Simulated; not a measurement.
# Te2, r2SCAN: a self-consistent calculation at fixed positions

Program: an electronic-structure code (development build), plane waves with its own PAW datasets. The system is an isolated atom, molecule or cluster in a periodic box.

## Input

Lengths are in Å, energies in eV and positions fractional. Keys for the starting density, mixing and convergence are left out.

```yaml
crystal:
  lattice:
    - [12.110704, 0.0, 0.0]
    - [0.0, 13.122016, 0.0]
    - [0.0, 0.0, 10.665293]
  atoms:
    - { symbol: Te, position: [0.066717, 0.556708, 0.707363] }
    - { symbol: Te, position: [0.094736, 0.441749, 0.885622] }
kpoints:
  mp_grid: { grid: [1, 1, 1], shift: [0.0, 0.0, 0.0] }
magnetization:
  spin_polarized: false
scf:
  occupations: { method: fermi_dirac }
  lower_state_search: "off"
hamiltonian:
  pseudopotentials: { kind: paw }
  xc: r2scan
basis:
  ecutwfc: 500
```

## Result

- Free energy: -13987.7276 eV per cell, -6993.8638 eV per atom (its zero depends on the PAW datasets)
- Energy extrapolated to zero smearing: -13987.5889 eV per cell
- Valence electrons: 32
- k-points at the start of the run: 1
- Spin: not polarised

Electrons near each atom are the smooth valence density's integral over a sphere (radii in Å: Te 1.40). The spheres may overlap, only waves up to 11 Å⁻¹ are summed, and the values aren't ionic charges.

| Atom | Electrons |
|---|---|
| Te 1 | 14.09 |
| Te 2 | 14.09 |

Long-wave Fourier components of the smooth valence density, as its integral over the cell times exp(-iG·r), in electrons:

| h k l | d, Å | Re | Im |
|---|---|---|---|
| 0 1 0 | 13.122 | -28.9 | -0.14 |
| 1 0 0 | 12.111 | 26.7 | -14.9 |
| 0 0 1 | 10.665 | 7.42 | 24.7 |
| 1 1 0 | 8.900 | -25.1 | 13.8 |
| 1 -1 0 | 8.900 | -23.3 | 13.1 |
| 0 1 1 | 8.276 | -8.15 | -27.6 |
| 0 1 -1 | 8.276 | -5.23 | 17.1 |
| 1 0 1 | 8.004 | 16.7 | 16.3 |
| 1 0 -1 | 8.004 | -5.55 | -25.4 |
| 1 1 1 | 6.833 | -19.3 | -19.0 |
| 1 1 -1 | 6.833 | 3.98 | 18.7 |
| 1 -1 1 | 6.833 | -10.9 | -10.5 |
| 1 -1 -1 | 6.833 | 6.12 | 27.4 |
| 0 2 0 | 6.561 | 21.1 | 0.20 |

This state isn't known to be the ground state.
